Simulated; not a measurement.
# ZrClC2H6, a composed functional: a self-consistent calculation at fixed positions

Program: an electronic-structure code (development build), plane waves with its own PAW datasets. The system is an isolated atom, molecule or cluster in a periodic box.

## Input

Lengths are in Å, energies in eV and positions fractional. Keys for the starting density, mixing and convergence are left out.

```yaml
crystal:
  lattice:
    - [13.886728, 0.0, 0.0]
    - [0.0, 13.886728, 0.0]
    - [0.0, 0.0, 13.886728]
  atoms:
    - { symbol: Zr, position: [0.5, 0.5, 0.5], spin: 0.25 }
    - { symbol: Cl, position: [0.670778859, 0.5, 0.570158826], spin: 0.25 }
    - { symbol: C, position: [0.416939678, 0.643864699, 0.568245154], spin: 0.25 }
    - { symbol: H, position: [0.419038057, 0.640230198, 0.64662509], spin: 0.0 }
    - { symbol: H, position: [0.453492302, 0.70889026, 0.543819571], spin: 0.0 }
    - { symbol: H, position: [0.342349577, 0.644721978, 0.543819571], spin: 0.0 }
    - { symbol: C, position: [0.416939678, 0.356135301, 0.568245154], spin: 0.25 }
    - { symbol: H, position: [0.419038057, 0.359769802, 0.64662509], spin: 0.0 }
    - { symbol: H, position: [0.342349577, 0.355278022, 0.543819571], spin: 0.0 }
    - { symbol: H, position: [0.453492302, 0.29110974, 0.543819571], spin: 0.0 }
kpoints:
  mp_grid: { grid: [1, 1, 1], shift: [0.0, 0.0, 0.0] }
magnetization:
  spin_polarized: true
scf:
  occupations: { method: gaussian, width: 0.0306 }
hamiltonian:
  pseudopotentials: { kind: paw }
  xc: { exchange: r2scan, correlation: pbe }
basis:
  ecutwfc: 500
```

## Result

- Free energy: -5878.6795 eV per cell, -587.8680 eV per atom (its zero depends on the PAW datasets)
- Energy extrapolated to zero smearing: -5878.6795 eV per cell
- Valence electrons: 33
- k-points at the start of the run: 1
- Spin: collinear
- Total spin moment of the cell: about 1.0 μB

Electrons near each atom are the smooth valence density's integral over a sphere (radii in Å: Zr 1.40, Cl 1.28, C 1.06, H 0.66). The spheres may overlap, only waves up to 11 Å⁻¹ are summed, and the values aren't ionic charges. The spin moments are the program's own, from other spheres that don't overlap.

| Atom | Electrons | Spin moment, μB |
|---|---|---|
| Zr 1 | 9.70 | 0.47 |
| Cl 2 | 6.20 | -0.01 |
| C 3 | 4.37 | -0.01 |
| H 4 | 0.87 | 0.00 |
| H 5 | 0.87 | 0.00 |
| H 6 | 0.87 | 0.00 |
| C 7 | 4.37 | -0.01 |
| H 8 | 0.87 | 0.00 |
| H 9 | 0.87 | 0.00 |
| H 10 | 0.87 | 0.00 |

Long-wave Fourier components of the smooth valence density, as its integral over the cell times exp(-iG·r), in electrons:

| h k l | d, Å | Re | Im |
|---|---|---|---|
| 0 0 1 | 13.887 | -29.7 | 9.00 |
| 0 1 0 | 13.887 | -26.0 | 0.00 |
| 1 0 0 | 13.887 | -26.0 | -0.97 |
| 0 1 1 | 9.819 | 23.5 | -6.36 |
| 0 1 -1 | 9.819 | 23.5 | 6.36 |
| 1 0 1 | 9.819 | 24.0 | -5.57 |
| 1 0 -1 | 9.819 | 23.1 | 7.16 |
| 1 1 0 | 9.819 | 20.3 | -1.86 |
| 1 -1 0 | 9.819 | 20.3 | -1.86 |
| 1 1 1 | 8.018 | -17.8 | 5.87 |
| 1 1 -1 | 8.018 | -19.2 | -2.53 |
| 1 -1 1 | 8.018 | -17.8 | 5.87 |
| 1 -1 -1 | 8.018 | -19.2 | -2.53 |
| 0 0 2 | 6.943 | 21.4 | -14.4 |

This state isn't known to be the ground state.
